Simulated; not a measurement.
# Br6Se2Pd, a composed functional: a self-consistent calculation at fixed positions

Program: an electronic-structure code (development build), plane waves with its own PAW datasets. The cell is disordered. It was generated, and needn't be a real material.

## Input

Lengths are in Å, energies in eV and positions fractional. Keys for the starting density, mixing and convergence are left out.

```yaml
crystal:
  lattice:
    - [6.352801, 1.025381, -0.24339]
    - [-1.479706, 6.568842, -0.201751]
    - [-0.724361, -0.520796, 7.09965]
  atoms:
    - { symbol: Br, position: [0.500974, 0.347423, 0.388222] }
    - { symbol: Br, position: [0.761607, 0.61848, 0.747107] }
    - { symbol: Se, position: [0.448598, 0.62579, 0.059024] }
    - { symbol: Se, position: [0.611639, 0.074002, 0.022561] }
    - { symbol: Br, position: [0.043127, 0.305236, 0.964417] }
    - { symbol: Br, position: [0.248261, 0.638529, 0.622747] }
    - { symbol: Pd, position: [0.992879, 0.746425, 0.194814] }
    - { symbol: Br, position: [0.6748, 0.942994, 0.462672] }
    - { symbol: Br, position: [0.169648, 0.096499, 0.587971] }
kpoints:
  mp_grid: { grid: [3, 3, 3], shift: [0.0, 0.5, 0.0] }
magnetization:
  spin_polarized: false
scf:
  occupations: { method: fermi_dirac }
  lower_state_search: "off"
hamiltonian:
  pseudopotentials: { kind: paw }
  xc: { exchange: { rpbe: 0.79, slater: 0.21 }, correlation: pbe }
basis:
  ecutwfc: 420
```

## Result

- Free energy: -34395.9845 eV per cell, -3821.7761 eV per atom (its zero depends on the PAW datasets)
- Energy extrapolated to zero smearing: -34395.7244 eV per cell
- Valence electrons: 92
- k-points at the start of the run: 14
- Spin: not polarised

Electrons near each atom are the smooth valence density's integral over a sphere (radii in Å: Br 1.40, Se 1.40, Pd 1.40). The spheres may overlap, only waves up to 11 Å⁻¹ are summed, and the values aren't ionic charges.

| Atom | Electrons |
|---|---|
| Br 1 | 5.77 |
| Br 2 | 5.78 |
| Se 3 | 14.41 |
| Se 4 | 14.41 |
| Br 5 | 5.80 |
| Br 6 | 5.79 |
| Pd 7 | 16.69 |
| Br 8 | 5.79 |
| Br 9 | 5.79 |

Long-wave Fourier components of the smooth valence density, as its integral over the cell times exp(-iG·r), in electrons:

| h k l | d, Å | Re | Im |
|---|---|---|---|
| 0 0 1 | 7.048 | 19.8 | -13.5 |
| 0 1 0 | 6.698 | -0.68 | 16.9 |
| 1 0 0 | 6.351 | -8.03 | 3.98 |
| 1 0 -1 | 5.128 | -10.9 | 8.02 |
| 0 1 -1 | 5.085 | -13.3 | 5.89 |
| 1 -1 0 | 4.786 | -1.27 | 3.11 |
| 0 1 1 | 4.654 | 8.91 | 3.31 |
| 1 1 0 | 4.449 | 1.70 | 18.8 |
| 1 0 1 | 4.393 | -6.25 | 4.37 |
| 1 1 -1 | 4.083 | -17.5 | 8.79 |
| 1 -1 -1 | 4.061 | -1.11 | 10.8 |
| 1 -1 1 | 3.865 | -17.2 | 11.0 |
| 0 0 2 | 3.524 | 15.1 | -19.8 |
| 1 1 1 | 3.507 | 19.7 | -0.17 |

This state isn't known to be the ground state.
